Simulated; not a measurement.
# Ag8S4, r2SCAN: a self-consistent calculation at fixed positions

Program: an electronic-structure code (development build), plane waves with its own PAW datasets. The cell is strained, with displaced atoms. It was generated, and needn't be a real material.

## Input

Lengths are in Å, energies in eV and positions fractional. Keys for the starting density, mixing and convergence are left out.

```yaml
crystal:
  lattice:
    - [4.360517, 0.015048, 0.009445]
    - [0.024582, 7.138896, 0.038311]
    - [-1.332846, 0.038366, 7.779855]
  atoms:
    - { symbol: Ag, position: [0.735314, 0.020502, 0.299394] }
    - { symbol: Ag, position: [0.740384, 0.494113, 0.196835] }
    - { symbol: Ag, position: [0.228828, 0.986236, 0.692722] }
    - { symbol: Ag, position: [0.247312, 0.475023, 0.808562] }
    - { symbol: Ag, position: [0.287831, 0.338658, 0.427072] }
    - { symbol: Ag, position: [0.228175, 0.824322, 0.070465] }
    - { symbol: Ag, position: [0.704381, 0.65294, 0.577679] }
    - { symbol: Ag, position: [0.759942, 0.165402, 0.93845] }
    - { symbol: S, position: [0.354842, 0.243075, 0.120281] }
    - { symbol: S, position: [0.146594, 0.745584, 0.368682] }
    - { symbol: S, position: [0.624514, 0.757318, 0.873926] }
    - { symbol: S, position: [0.873396, 0.250473, 0.634591] }
kpoints:
  mp_grid: { grid: [4, 3, 3], shift: [0.0, 0.5, 0.5] }
magnetization:
  spin_polarized: false
scf:
  occupations: { method: fermi_dirac }
  lower_state_search: "off"
hamiltonian:
  pseudopotentials: { kind: paw }
  xc: r2scan
basis:
  ecutwfc: 500
```

## Result

- Free energy: -64455.6949 eV per cell, -5371.3079 eV per atom (its zero depends on the PAW datasets)
- Energy extrapolated to zero smearing: -64455.6938 eV per cell
- Valence electrons: 176
- k-points at the start of the run: 19
- Spin: not polarised

Electrons near each atom are the smooth valence density's integral over a sphere (radii in Å: Ag 1.40, S 1.32). The spheres may overlap, only waves up to 11 Å⁻¹ are summed, and the values aren't ionic charges.

| Atom | Electrons |
|---|---|
| Ag 1 | 17.93 |
| Ag 2 | 17.94 |
| Ag 3 | 17.98 |
| Ag 4 | 17.95 |
| Ag 5 | 17.94 |
| Ag 6 | 17.99 |
| Ag 7 | 17.94 |
| Ag 8 | 17.99 |
| S 9 | 5.36 |
| S 10 | 5.25 |
| S 11 | 5.30 |
| S 12 | 5.32 |

Long-wave Fourier components of the smooth valence density, as the integral over the cell of the density times exp(-iG·r), in electrons:

| h k l | d, Å | Re | Im |
|---|---|---|---|
| 0 0 1 | 7.782 | 1.88 | -0.71 |
| 0 1 0 | 7.138 | -2.20 | -4.06 |
| 0 1 1 | 5.289 | 6.98 | -0.74 |
| 0 1 -1 | 5.232 | 10.9 | -0.08 |
| 1 0 0 | 4.299 | -5.03 | -0.72 |
| 1 0 -1 | 4.061 | -20.6 | -2.34 |
| 0 0 2 | 3.891 | -9.09 | -1.99 |
| 1 1 0 | 3.697 | 9.70 | 0.44 |
| 1 -1 0 | 3.669 | 3.02 | 0.10 |
| 0 2 0 | 3.569 | 15.2 | 2.51 |
| 1 1 -1 | 3.533 | 19.9 | 5.29 |
| 1 -1 -1 | 3.526 | -27.7 | -4.87 |
| 1 0 1 | 3.523 | 24.2 | 3.97 |
| 0 1 2 | 3.432 | 26.2 | -0.01 |

This state isn't known to be the ground state.
